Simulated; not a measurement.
# Ga9K3B, PBE: a self-consistent calculation at fixed positions

Program: an electronic-structure code (development build), plane waves with its own PAW datasets. The cell is a crystal's, with a point defect. It was generated, and needn't be a real material.

## Input

Lengths are in Å, energies in eV and positions fractional. Keys for the starting density, mixing and convergence are left out.

```yaml
crystal:
  lattice:
    - [0.029431, 6.200701, 0.011448]
    - [6.259066, 0.029431, 0.002513]
    - [3.141287, 3.101573, -7.408245]
  atoms:
    - { symbol: Ga, position: [0.397017, 0.703413, 0.215881] }
    - { symbol: Ga, position: [0.309392, 0.620644, 0.778793] }
    - { symbol: Ga, position: [0.396502, 0.08334, 0.2165] }
    - { symbol: Ga, position: [0.908892, 0.604089, 0.783394] }
    - { symbol: Ga, position: [0.205814, 0.427543, 0.55894] }
    - { symbol: Ga, position: [0.569785, 0.776792, 0.442929] }
    - { symbol: Ga, position: [0.231451, 0.015542, 0.553438] }
    - { symbol: Ga, position: [0.983983, 0.776591, 0.427745] }
    - { symbol: K, position: [0.885777, 0.382601, 0.251268] }
    - { symbol: K, position: [0.610936, 0.127866, 0.750093] }
    - { symbol: K, position: [0.996832, 0.978907, 0.018147] }
    - { symbol: Ga, position: [0.49827, 0.509771, 0.003323] }
    - { symbol: B, position: [0.370214, 0.343323, 0.336761] }
kpoints:
  mp_grid: { grid: [3, 3, 3], shift: [0.0, 0.0, 0.0] }
magnetization:
  spin_polarized: false
scf:
  occupations: { method: fermi_dirac }
  lower_state_search: "off"
hamiltonian:
  pseudopotentials: { kind: paw }
  xc: pbe
basis:
  ecutwfc: 420
```

## Result

- Free energy: -38815.3006 eV per cell, -2985.7924 eV per atom (its zero depends on the PAW datasets)
- Energy extrapolated to zero smearing: -38815.2233 eV per cell
- Valence electrons: 147
- k-points at the start of the run: 14
- Spin: not polarised

Electrons near each atom are the smooth valence density's integral over a sphere (radii in Å: Ga 1.40, K 1.40, B 1.15). The spheres may overlap, only waves up to 11 Å⁻¹ are summed, and the values aren't ionic charges.

| Atom | Electrons |
|---|---|
| Ga 1 | 12.33 |
| Ga 2 | 12.10 |
| Ga 3 | 12.24 |
| Ga 4 | 12.03 |
| Ga 5 | 12.23 |
| Ga 6 | 12.11 |
| Ga 7 | 12.21 |
| Ga 8 | 12.05 |
| K 9 | 7.90 |
| K 10 | 7.88 |
| K 11 | 7.87 |
| Ga 12 | 12.19 |
| B 13 | 2.81 |

Long-wave Fourier components of the smooth valence density, as its integral over the cell times exp(-iG·r), in electrons:

| h k l | d, Å | Re | Im |
|---|---|---|---|
| 0 0 1 | 7.415 | -16.6 | -4.55 |
| 0 1 0 | 5.768 | -12.0 | 26.4 |
| 0 1 1 | 5.765 | -10.0 | -22.5 |
| 1 0 0 | 5.728 | -13.4 | -27.3 |
| 1 0 1 | 5.713 | -11.4 | 26.2 |
| 1 1 1 | 4.426 | 6.46 | 0.20 |
| 1 -1 0 | 4.384 | 0.69 | -0.82 |
| 0 1 -1 | 3.881 | -10.2 | 5.80 |
| 0 1 2 | 3.878 | -10.8 | -4.25 |
| 1 0 -1 | 3.872 | -9.91 | -1.06 |
| 1 0 2 | 3.858 | -10.5 | 2.81 |
| 1 1 0 | 3.806 | -0.08 | -0.71 |
| 1 1 2 | 3.795 | 0.69 | -2.19 |
| 1 -1 -1 | 3.777 | 3.93 | 2.72 |

This state isn't known to be the ground state.
